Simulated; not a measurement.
# Nb6Pb2, r2SCAN: a self-consistent calculation at fixed positions

Program: an electronic-structure code (development build), plane waves with its own PAW datasets. The cell matches entry 1522362 of the Crystallography Open Database, at 1.015 times its volume per atom.

## Input

Lengths are in Å, energies in eV and positions fractional. Keys for the starting density, mixing and convergence are left out.

```yaml
crystal:
  lattice:
    - [5.34554201, 0.0, 0.0]
    - [0.0, 5.34554201, 0.0]
    - [0.0, 0.0, 5.34554201]
  atoms:
    - { symbol: Nb, position: [0.25, 0.0, 0.5] }
    - { symbol: Nb, position: [0.5, 0.75, 0.0] }
    - { symbol: Nb, position: [0.75, 0.0, 0.5] }
    - { symbol: Nb, position: [0.5, 0.25, 0.0] }
    - { symbol: Nb, position: [0.0, 0.5, 0.75] }
    - { symbol: Nb, position: [0.0, 0.5, 0.25] }
    - { symbol: Pb, position: [0.0, 0.0, 0.0] }
    - { symbol: Pb, position: [0.5, 0.5, 0.5] }
kpoints:
  mp_grid: { grid: [4, 4, 4], shift: [0.0, 0.0, 0.0] }
magnetization:
  spin_polarized: false
scf:
  occupations: { method: fermi_dirac }
  lower_state_search: "off"
hamiltonian:
  pseudopotentials: { kind: paw }
  xc: r2scan
basis:
  ecutwfc: 500
```

## Result

- Free energy: -51223.4411 eV per cell, -6402.9301 eV per atom (its zero depends on the PAW datasets)
- Energy extrapolated to zero smearing: -51223.3027 eV per cell
- Valence electrons: 106
- k-points at the start of the run: 10
- Spin: not polarised

Electrons near each atom are the smooth valence density's integral over a sphere (radii in Å: Nb 1.40, Pb 1.40). The spheres may overlap, only waves up to 11 Å⁻¹ are summed, and the values aren't ionic charges.

| Atom | Electrons |
|---|---|
| Nb 1 | 11.38 |
| Nb 2 | 11.38 |
| Nb 3 | 11.38 |
| Nb 4 | 11.38 |
| Nb 5 | 11.38 |
| Nb 6 | 11.38 |
| Pb 7 | 12.41 |
| Pb 8 | 12.41 |

Long-wave Fourier components of the smooth valence density, as its integral over the cell times exp(-iG·r), in electrons:

| h k l | d, Å | Re | Im |
|---|---|---|---|
| 0 1 1 | 3.780 | 1.49 | 0.00 |
| 0 1 -1 | 3.780 | 1.49 | 0.00 |
| 1 0 1 | 3.780 | 1.49 | 0.00 |
| 1 0 -1 | 3.780 | 1.49 | 0.00 |
| 1 1 0 | 3.780 | 1.49 | 0.00 |
| 1 -1 0 | 3.780 | 1.49 | 0.00 |
| 0 0 2 | 2.673 | 25.0 | 0.00 |
| 0 2 0 | 2.673 | 25.0 | 0.00 |
| 2 0 0 | 2.673 | 25.0 | 0.00 |
| 0 1 2 | 2.391 | 19.9 | 0.00 |
| 0 1 -2 | 2.391 | 19.9 | 0.00 |
| 0 2 1 | 2.391 | -19.9 | 0.00 |
| 0 2 -1 | 2.391 | -19.9 | 0.00 |
| 1 0 2 | 2.391 | -19.9 | 0.00 |

This state isn't known to be the ground state.
